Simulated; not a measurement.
# H3LaV, a composed functional: a self-consistent calculation at fixed positions

Program: an electronic-structure code (development build), plane waves with its own PAW datasets. The cell is a known structure type with other elements put in, at an estimated volume. It was generated, and needn't be a real material.

## Input

Lengths are in Å, energies in eV and positions fractional. Keys for the starting density, mixing and convergence are left out.

```yaml
crystal:
  lattice:
    - [3.804839, 0.0, 0.0]
    - [0.0, 3.804839, 0.0]
    - [0.0, 0.0, 3.804839]
  atoms:
    - { symbol: H, position: [0.5, 0.5, 0.0] }
    - { symbol: H, position: [0.0, 0.5, 0.5] }
    - { symbol: H, position: [0.5, 0.0, 0.5] }
    - { symbol: La, position: [0.0, 0.0, 0.0] }
    - { symbol: V, position: [0.5, 0.5, 0.5] }
kpoints:
  mp_grid: { grid: [3, 3, 3], shift: [0, 0, 0] }
magnetization:
  spin_polarized: false
scf:
  occupations: { method: gaussian, width: 0.0265 }
hamiltonian:
  pseudopotentials: { kind: paw }
  xc:
    exchange: pbe
    correlation: pbe
    exx: { coeff: 0.449, omega: 0.136 }
basis:
  ecutwfc: 420
```

## Result

The hybrid ran on the mesh above. Its free energy and density were then corrected to a 5×5×5 mesh, by adding the change that a PBE run showed between the two meshes.

- Free energy: -9217.6417 eV per cell, -1843.5283 eV per atom (its zero depends on the PAW datasets)
- Valence electrons: 27
- k-points at the start of the run: 4
- Spin: not polarised

Electrons near each atom are the smooth valence density's integral over a sphere (radii in Å: H 0.66, La 1.40, V 1.40). The spheres may overlap, only waves up to 11 Å⁻¹ are summed, and the values aren't ionic charges.

| Atom | Electrons |
|---|---|
| H 1 | 0.68 |
| H 2 | 0.68 |
| H 3 | 0.68 |
| La 4 | 8.17 |
| V 5 | 12.29 |

Long-wave Fourier components of the smooth valence density, as its integral over the cell times exp(-iG·r), in electrons:

| h k l | d, Å | Re | Im |
|---|---|---|---|
| 0 0 1 | 3.805 | -4.92 | 0.00 |
| 0 1 0 | 3.805 | -4.92 | 0.00 |
| 1 0 0 | 3.805 | -4.92 | 0.00 |
| 0 1 1 | 2.690 | 10.2 | 0.00 |
| 0 1 -1 | 2.690 | 10.2 | 0.00 |
| 1 0 1 | 2.690 | 10.2 | 0.00 |
| 1 0 -1 | 2.690 | 10.2 | 0.00 |
| 1 1 0 | 2.690 | 10.2 | 0.00 |
| 1 -1 0 | 2.690 | 10.2 | 0.00 |
| 1 1 1 | 2.197 | -2.83 | 0.00 |
| 1 1 -1 | 2.197 | -2.83 | 0.00 |
| 1 -1 1 | 2.197 | -2.83 | 0.00 |
| 1 -1 -1 | 2.197 | -2.83 | 0.00 |
| 0 0 2 | 1.902 | 7.65 | 0.00 |

A later search on this cell and these settings reached a state 56 meV per atom lower, so the state above isn't the ground state.
